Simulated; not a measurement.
# Hg7Lu8, PBE: a self-consistent calculation at fixed positions

Program: an electronic-structure code (development build), plane waves with its own PAW datasets. The cell is a crystal's, with a point defect. It was generated, and needn't be a real material.

## Input

Lengths are in Å, energies in eV and positions fractional. Keys for the starting density, mixing and convergence are left out.

```yaml
crystal:
  lattice:
    - [7.196857, 3.460348, 0.034466]
    - [-0.054962, 7.03062, -0.05544]
    - [0.062186, -0.05544, 6.976234]
  atoms:
    - { symbol: Hg, position: [0.993968, 0.009345, 0.957967] }
    - { symbol: Hg, position: [0.998781, 0.966978, 0.485058] }
    - { symbol: Hg, position: [0.982375, 0.505971, 0.964127] }
    - { symbol: Hg, position: [0.481033, 0.24081, 0.026473] }
    - { symbol: Hg, position: [0.502176, 0.236903, 0.483985] }
    - { symbol: Hg, position: [0.506427, 0.690924, 0.023733] }
    - { symbol: Hg, position: [0.498257, 0.791136, 0.509603] }
    - { symbol: Lu, position: [0.261307, 0.133736, 0.229294] }
    - { symbol: Lu, position: [0.266503, 0.106819, 0.736096] }
    - { symbol: Lu, position: [0.233189, 0.614149, 0.251287] }
    - { symbol: Lu, position: [0.266311, 0.638177, 0.775324] }
    - { symbol: Lu, position: [0.751419, 0.41404, 0.293124] }
    - { symbol: Lu, position: [0.752582, 0.390003, 0.744336] }
    - { symbol: Lu, position: [0.75045, 0.849917, 0.260568] }
    - { symbol: Lu, position: [0.768018, 0.854929, 0.727291] }
kpoints:
  mp_grid: { grid: [3, 3, 3], shift: [0.5, 0.0, 0.5] }
magnetization:
  spin_polarized: false
scf:
  occupations: { method: fermi_dirac }
  lower_state_search: "off"
hamiltonian:
  pseudopotentials: { kind: paw }
  xc: pbe
basis:
  ecutwfc: 420
```

## Result

- Free energy: -214556.2512 eV per cell, -14303.7501 eV per atom (its zero depends on the PAW datasets)
- Energy extrapolated to zero smearing: -214556.0921 eV per cell
- Valence electrons: 340
- k-points at the start of the run: 14
- Spin: not polarised

Electrons near each atom are the smooth valence density's integral over a sphere (radii in Å: Hg 1.40, Lu 1.40). The spheres may overlap, only waves up to 11 Å⁻¹ are summed, and the values aren't ionic charges.

| Atom | Electrons |
|---|---|
| Hg 1 | 18.75 |
| Hg 2 | 18.79 |
| Hg 3 | 18.83 |
| Hg 4 | 18.81 |
| Hg 5 | 18.79 |
| Hg 6 | 18.86 |
| Hg 7 | 18.93 |
| Lu 8 | 22.94 |
| Lu 9 | 22.92 |
| Lu 10 | 22.88 |
| Lu 11 | 22.92 |
| Lu 12 | 22.89 |
| Lu 13 | 22.92 |
| Lu 14 | 22.94 |
| Lu 15 | 22.93 |

Long-wave Fourier components of the smooth valence density, as its integral over the cell times exp(-iG·r), in electrons:

| h k l | d, Å | Re | Im |
|---|---|---|---|
| 1 0 0 | 7.223 | -18.9 | 1.76 |
| 0 0 1 | 6.975 | 9.49 | 1.13 |
| 0 1 0 | 6.359 | 9.47 | 12.9 |
| 1 1 0 | 6.283 | 3.56 | -3.41 |
| 1 0 1 | 5.061 | 13.9 | -4.26 |
| 1 0 -1 | 4.974 | 16.7 | -23.8 |
| 0 1 -1 | 4.751 | -21.8 | -9.32 |
| 1 1 -1 | 4.683 | -14.8 | -11.3 |
| 1 1 1 | 4.654 | 1.41 | 9.49 |
| 0 1 1 | 4.649 | -28.9 | 3.56 |
| 1 -1 0 | 4.001 | 22.4 | -18.8 |
| 2 1 0 | 3.945 | 28.1 | -1.28 |
| 2 0 0 | 3.611 | -49.7 | 18.4 |
| 1 2 0 | 3.515 | -52.0 | 18.8 |

This state isn't known to be the ground state.
